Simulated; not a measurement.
# RbTe2, a composed functional: a self-consistent calculation at fixed positions

Program: an electronic-structure code (development build), plane waves with its own PAW datasets. The cell is a known structure type with other elements put in, at an estimated volume. It was generated, and needn't be a real material.

## Input

Lengths are in Å, energies in eV and positions fractional. Keys for the starting density, mixing and convergence are left out.

```yaml
crystal:
  lattice:
    - [2.226639, 3.85665, 0.0]
    - [-2.226639, 3.85665, 0.0]
    - [0.0, 0.0, 5.655492]
  atoms:
    - { symbol: Rb, position: [0.0, 0.0, 0.0] }
    - { symbol: Te, position: [0.33333, 0.33334, 0.25] }
    - { symbol: Te, position: [0.66667, 0.66666, 0.75] }
kpoints:
  mp_grid: { grid: [5, 5, 3], shift: [0.0, 0.0, 0.5] }
magnetization:
  spin_polarized: false
scf:
  occupations: { method: cold, width: 0.0304 }
  lower_state_search: "off"
hamiltonian:
  pseudopotentials: { kind: paw }
  xc: { exchange: { b88: 0.82, rpbe: 0.18 }, correlation: pbe }
basis:
  ecutwfc: 420
```

## Result

- Free energy: -17274.0691 eV per cell, -5758.0230 eV per atom (its zero depends on the PAW datasets)
- Energy extrapolated to zero smearing: -17274.0689 eV per cell
- Valence electrons: 41
- k-points at the start of the run: 12
- Spin: not polarised

Electrons near each atom are the smooth valence density's integral over a sphere (radii in Å: Rb 1.40, Te 1.40). The spheres may overlap, only waves up to 11 Å⁻¹ are summed, and the values aren't ionic charges.

| Atom | Electrons |
|---|---|
| Rb 1 | 7.78 |
| Te 2 | 14.03 |
| Te 3 | 14.03 |

Long-wave Fourier components of the smooth valence density, as its integral over the cell times exp(-iG·r), in electrons:

| h k l | d, Å | Re | Im |
|---|---|---|---|
| 0 0 1 | 5.655 | 6.97 | 0.00 |
| 1 1 0 | 3.857 | -5.89 | 0.00 |
| 0 1 0 | 3.857 | -5.89 | 0.00 |
| 1 0 0 | 3.857 | -5.89 | 0.00 |
| 1 1 1 | 3.186 | 21.5 | 0.00 |
| 1 1 -1 | 3.186 | -12.6 | 0.00 |
| 0 1 1 | 3.186 | -12.6 | 0.00 |
| 0 1 -1 | 3.186 | 21.5 | 0.00 |
| 1 0 1 | 3.186 | -12.6 | 0.00 |
| 1 0 -1 | 3.186 | 21.5 | 0.00 |
| 0 0 2 | 2.828 | -13.9 | 0.00 |
| 0 1 2 | 2.280 | 9.65 | 0.00 |
| 0 1 -2 | 2.280 | 9.79 | 0.00 |
| 1 0 2 | 2.280 | 9.65 | 0.00 |

This state isn't known to be the ground state.
